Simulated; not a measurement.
# CoBr2, PBE0: a self-consistent calculation at fixed positions

Program: an electronic-structure code (development build), plane waves with its own PAW datasets. The cell is strained, with displaced atoms. It was generated, and needn't be a real material.

## Input

Lengths are in Å, energies in eV and positions fractional. Keys for the starting density, mixing and convergence are left out.

```yaml
crystal:
  lattice:
    - [1.884223, 3.31343, 0.01141]
    - [-1.921076, 3.334707, 0.021229]
    - [-0.016248, 0.031183, 6.373158]
  atoms:
    - { symbol: Co, position: [0.028232, 0.957333, 0.984264] }
    - { symbol: Br, position: [0.348196, 0.332412, 0.244211] }
    - { symbol: Br, position: [0.638633, 0.652289, 0.741239] }
kpoints:
  mp_grid: { grid: [3, 3, 2], shift: [0, 0, 0] }
magnetization:
  spin_polarized: false
scf:
  occupations: { method: fermi_dirac }
hamiltonian:
  pseudopotentials: { kind: paw }
  xc: pbe0
basis:
  ecutwfc: 420
```

## Result

The hybrid ran on the mesh above. Its free energy and density were then corrected to a 6×5×3 mesh, by adding the change that a PBE run showed between the two meshes.

- Free energy: -10693.9133 eV per cell, -3564.6378 eV per atom (its zero depends on the PAW datasets)
- Valence electrons: 31
- k-points at the start of the run: 10
- Spin: not polarised

Electrons near each atom are the smooth valence density's integral over a sphere (radii in Å: Co 1.39, Br 1.40). The spheres may overlap, only waves up to 11 Å⁻¹ are summed, and the values aren't ionic charges.

| Atom | Electrons |
|---|---|
| Co 1 | 15.92 |
| Br 2 | 5.99 |
| Br 3 | 6.02 |

Long-wave Fourier components of the smooth valence density, as the integral over the cell of the density times exp(-iG·r), in electrons:

| h k l | d, Å | Re | Im |
|---|---|---|---|
| 0 0 1 | 6.373 | 15.4 | 1.52 |
| 1 1 0 | 3.324 | 10.8 | 0.97 |
| 0 1 0 | 3.318 | 9.01 | 3.31 |
| 1 0 0 | 3.287 | 8.78 | -2.49 |
| 0 0 2 | 3.186 | 6.35 | 1.97 |
| 1 1 1 | 2.959 | 17.2 | 3.02 |
| 0 1 1 | 2.954 | 6.93 | 4.06 |
| 1 1 -1 | 2.935 | 7.27 | -0.34 |
| 0 1 -1 | 2.932 | 16.7 | 2.10 |
| 1 0 1 | 2.922 | 8.07 | -1.37 |
| 1 0 -1 | 2.921 | 16.1 | -3.41 |
| 1 1 2 | 2.312 | 11.2 | 3.22 |
| 0 1 2 | 2.309 | 11.1 | 5.06 |
| 1 1 -2 | 2.289 | 11.6 | -1.16 |

A later search on this cell and these settings reached a state 66 meV per atom lower, so the state above isn't the ground state. Spin polarisation was switched off, and a magnetic state may lie much lower.
